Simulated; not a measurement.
# Al2Te8P2, r2SCAN: a self-consistent calculation at fixed positions

Program: an electronic-structure code (development build), plane waves with its own PAW datasets. The cell is a known structure type with other elements put in, then strained and with its atoms displaced. It was generated, and needn't be a real material.

## Input

Lengths are in Å, energies in eV and positions fractional. Keys for the starting density, mixing and convergence are left out.

```yaml
crystal:
  lattice:
    - [6.35145, 0.003901, -0.014379]
    - [0.003943, 6.413327, 0.023602]
    - [-0.023197, 0.037671, 10.198803]
  atoms:
    - { symbol: Al, position: [0.471793, 0.987502, 0.497421] }
    - { symbol: Te, position: [0.17087, 0.260136, 0.131708] }
    - { symbol: Te, position: [0.808751, 0.717623, 0.10949] }
    - { symbol: Te, position: [0.192183, 0.762088, 0.868591] }
    - { symbol: Te, position: [0.834897, 0.226613, 0.885571] }
    - { symbol: Al, position: [0.98984, 0.982706, 0.008389] }
    - { symbol: Te, position: [0.711946, 0.795528, 0.613656] }
    - { symbol: Te, position: [0.255949, 0.218325, 0.634342] }
    - { symbol: Te, position: [0.725398, 0.179173, 0.379405] }
    - { symbol: Te, position: [0.27912, 0.787755, 0.380574] }
    - { symbol: P, position: [0.969813, 0.473744, 0.020859] }
    - { symbol: P, position: [0.032163, 0.027623, 0.513976] }
kpoints:
  mp_grid: { grid: [3, 3, 2], shift: [0.0, 0.5, 0.5] }
magnetization:
  spin_polarized: false
scf:
  occupations: { method: fermi_dirac, width: 0.0735 }
  lower_state_search: "off"
hamiltonian:
  pseudopotentials: { kind: paw }
  xc: r2scan
basis:
  ecutwfc: 500
```

## Result

- Free energy: -58550.3648 eV per cell, -4879.1971 eV per atom (its zero depends on the PAW datasets)
- Energy extrapolated to zero smearing: -58550.3549 eV per cell
- Valence electrons: 144
- k-points at the start of the run: 9
- Spin: not polarised

Electrons near each atom are the smooth valence density's integral over a sphere (radii in Å: Al 1.40, Te 1.40, P 1.39). The spheres may overlap, only waves up to 11 Å⁻¹ are summed, and the values aren't ionic charges.

| Atom | Electrons |
|---|---|
| Al 1 | 3.28 |
| Te 2 | 14.44 |
| Te 3 | 14.62 |
| Te 4 | 14.17 |
| Te 5 | 14.47 |
| Al 6 | 3.03 |
| Te 7 | 14.22 |
| Te 8 | 14.32 |
| Te 9 | 14.24 |
| Te 10 | 14.33 |
| P 11 | 5.49 |
| P 12 | 4.65 |

Long-wave Fourier components of the smooth valence density, as its integral over the cell times exp(-iG·r), in electrons:

| h k l | d, Å | Re | Im |
|---|---|---|---|
| 0 0 1 | 10.198 | -0.01 | 0.49 |
| 0 1 0 | 6.413 | 19.4 | -0.27 |
| 1 0 0 | 6.351 | 22.8 | -0.75 |
| 0 1 1 | 5.447 | -19.2 | 1.90 |
| 0 1 -1 | 5.411 | -17.6 | -4.83 |
| 1 0 -1 | 5.402 | 23.1 | 1.96 |
| 1 0 1 | 5.380 | 28.2 | 3.18 |
| 0 0 2 | 5.099 | 14.1 | -1.11 |
| 1 1 0 | 4.516 | -3.22 | -6.11 |
| 1 -1 0 | 4.510 | -1.59 | 8.15 |
| 1 -1 -1 | 4.138 | -0.66 | -7.05 |
| 1 1 1 | 4.132 | -0.92 | -1.94 |
| 1 1 -1 | 4.126 | -1.62 | -3.69 |
| 1 -1 1 | 4.112 | -1.72 | 1.03 |

This state isn't known to be the ground state.
